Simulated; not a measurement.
# CrKP2S7, r2SCAN: a self-consistent calculation at fixed positions

Program: an electronic-structure code (development build), plane waves with its own PAW datasets. The cell is a slab in vacuum. It was generated, and needn't be a real material.

## Input

Lengths are in Å, energies in eV and positions fractional. Keys for the starting density, mixing and convergence are left out.

```yaml
crystal:
  lattice:
    - [6.223817, 0.0, 0.0]
    - [0.575126, 6.633768, 0.0]
    - [0.0, 0.0, 21.94515333]
  atoms:
    - { symbol: Cr, position: [0.127876, 0.382246, 0.61267074] }
    - { symbol: K, position: [0.546161, 0.072514, 0.43628124] }
    - { symbol: P, position: [0.016782, 0.933706, 0.57103566] }
    - { symbol: P, position: [0.119378, 0.59614, 0.45345138] }
    - { symbol: S, position: [0.914738, 0.664135, 0.60340513] }
    - { symbol: S, position: [0.338317, 0.42353, 0.52975332] }
    - { symbol: S, position: [0.866222, 0.454316, 0.43256468] }
    - { symbol: S, position: [0.300603, 0.023851, 0.60606344] }
    - { symbol: S, position: [0.831099, 0.173477, 0.5790114] }
    - { symbol: S, position: [0.28711, 0.600136, 0.38732926] }
    - { symbol: S, position: [0.053901, 0.890865, 0.47727466] }
kpoints:
  mp_grid: { grid: [3, 3, 1], shift: [0.5, 0.0, 0.0] }
magnetization:
  spin_polarized: true
scf:
  occupations: { method: fermi_dirac, width: 0.0964 }
hamiltonian:
  pseudopotentials: { kind: paw }
  xc: r2scan
efield:
  axis: 3
  dipole_correction: true
  amplitude: 0.198
basis:
  ecutwfc: 500
```

## Result

- Free energy: -12787.6674 eV per cell, -1162.5152 eV per atom (its zero depends on the PAW datasets)
- Energy extrapolated to zero smearing: -12787.6407 eV per cell
- Valence electrons: 75
- k-points at the start of the run: 5
- Spin: collinear
- Total spin moment of the cell: about 3.1 μB

Electrons near each atom are the smooth valence density's integral over a sphere (radii in Å: Cr 1.40, K 1.40, P 1.39, S 1.32). The spheres may overlap, only waves up to 11 Å⁻¹ are summed, and the values aren't ionic charges. The spin moments are the program's own, from other spheres that don't overlap.

| Atom | Electrons | Spin moment, μB |
|---|---|---|
| Cr 1 | 13.20 | 2.86 |
| K 2 | 7.78 | 0.00 |
| P 3 | 5.71 | 0.02 |
| P 4 | 5.92 | 0.01 |
| S 5 | 5.51 | -0.01 |
| S 6 | 5.25 | -0.15 |
| S 7 | 5.47 | -0.03 |
| S 8 | 5.40 | -0.04 |
| S 9 | 5.59 | -0.04 |
| S 10 | 5.73 | -0.01 |
| S 11 | 5.64 | 0.01 |

Long-wave Fourier components of the smooth valence density, as its integral over the cell times exp(-iG·r), in electrons:

| h k l | d, Å | Re | Im |
|---|---|---|---|
| 0 0 1 | 21.945 | -63.9 | 10.2 |
| 0 0 2 | 10.973 | 35.9 | -14.5 |
| 0 0 3 | 7.315 | -4.05 | 10.4 |
| 0 1 0 | 6.634 | -7.11 | -6.34 |
| 0 1 1 | 6.350 | 11.2 | 5.14 |
| 0 1 -1 | 6.350 | -1.26 | 5.19 |
| 1 0 0 | 6.201 | 17.4 | -14.6 |
| 1 0 1 | 5.967 | -10.1 | 21.4 |
| 1 0 -1 | 5.967 | -18.5 | 1.52 |
| 0 1 2 | 5.677 | -9.32 | -1.84 |
| 0 1 -2 | 5.677 | 9.58 | -2.30 |
| 0 0 4 | 5.486 | -18.8 | -0.17 |
| 1 0 2 | 5.398 | -0.07 | -19.1 |
| 1 0 -2 | 5.398 | 13.2 | 11.3 |

This state isn't known to be the ground state.
